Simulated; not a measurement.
# As2FeRuS6, r2SCAN: a self-consistent calculation at fixed positions

Program: an electronic-structure code (development build), plane waves with its own PAW datasets. The cell is a crystal's, with a point defect. It was generated, and needn't be a real material.

## Input

Lengths are in Å, energies in eV and positions fractional. Keys for the starting density, mixing and convergence are left out.

```yaml
crystal:
  lattice:
    - [6.150274, -0.006724, 0.102326]
    - [3.080962, -5.383871, 0.027393]
    - [1.963961, -0.032186, -6.638031]
  atoms:
    - { symbol: As, position: [0.060664, 0.984877, 0.814537] }
    - { symbol: As, position: [0.935832, 0.000892, 0.164335] }
    - { symbol: Fe, position: [0.324338, 0.344852, 0.986434] }
    - { symbol: Ru, position: [0.672235, 0.659589, 0.990426] }
    - { symbol: S, position: [0.761345, 0.012149, 0.757383] }
    - { symbol: S, position: [0.233206, 0.984368, 0.258502] }
    - { symbol: S, position: [0.407658, 0.670914, 0.758339] }
    - { symbol: S, position: [0.915268, 0.682309, 0.2502] }
    - { symbol: S, position: [0.577152, 0.336893, 0.25069] }
    - { symbol: S, position: [0.088873, 0.332219, 0.730252] }
kpoints:
  mp_grid: { grid: [4, 4, 3], shift: [0.0, 0.5, 0.5] }
magnetization:
  spin_polarized: false
scf:
  occupations: { method: fermi_dirac }
  lower_state_search: "off"
hamiltonian:
  pseudopotentials: { kind: paw }
  xc: r2scan
basis:
  ecutwfc: 500
```

## Result

- Free energy: -25537.5619 eV per cell, -2553.7562 eV per atom (its zero depends on the PAW datasets)
- Energy extrapolated to zero smearing: -25537.5441 eV per cell
- Valence electrons: 98
- k-points at the start of the run: 24
- Spin: not polarised

Electrons near each atom are the smooth valence density's integral over a sphere (radii in Å: As 1.40, Fe 1.40, Ru 1.40, S 1.32). The spheres may overlap, only waves up to 11 Å⁻¹ are summed, and the values aren't ionic charges.

| Atom | Electrons |
|---|---|
| As 1 | 15.14 |
| As 2 | 14.98 |
| Fe 3 | 15.03 |
| Ru 4 | 14.71 |
| S 5 | 5.69 |
| S 6 | 5.42 |
| S 7 | 5.50 |
| S 8 | 5.46 |
| S 9 | 5.31 |
| S 10 | 5.25 |

Long-wave Fourier components of the smooth valence density, as its integral over the cell times exp(-iG·r), in electrons:

| h k l | d, Å | Re | Im |
|---|---|---|---|
| 0 0 1 | 6.670 | 40.7 | 2.82 |
| 0 1 0 | 5.380 | 10.8 | 1.17 |
| 1 0 0 | 5.192 | 11.7 | -0.98 |
| 1 1 0 | 5.191 | 12.3 | 2.68 |
| 1 1 1 | 4.673 | 5.47 | 2.18 |
| 1 0 1 | 4.648 | 6.50 | 0.19 |
| 0 1 1 | 4.206 | -2.92 | -0.18 |
| 0 1 -1 | 4.169 | -3.10 | 0.81 |
| 1 0 -1 | 3.704 | -10.1 | -0.07 |
| 1 1 -1 | 3.691 | -7.95 | 2.72 |
| 0 0 2 | 3.335 | -7.86 | 1.92 |
| 1 1 2 | 3.171 | -18.1 | -0.79 |
| 1 0 2 | 3.156 | -14.4 | -4.12 |
| 1 -1 0 | 3.069 | 39.9 | 0.11 |

This state isn't known to be the ground state.
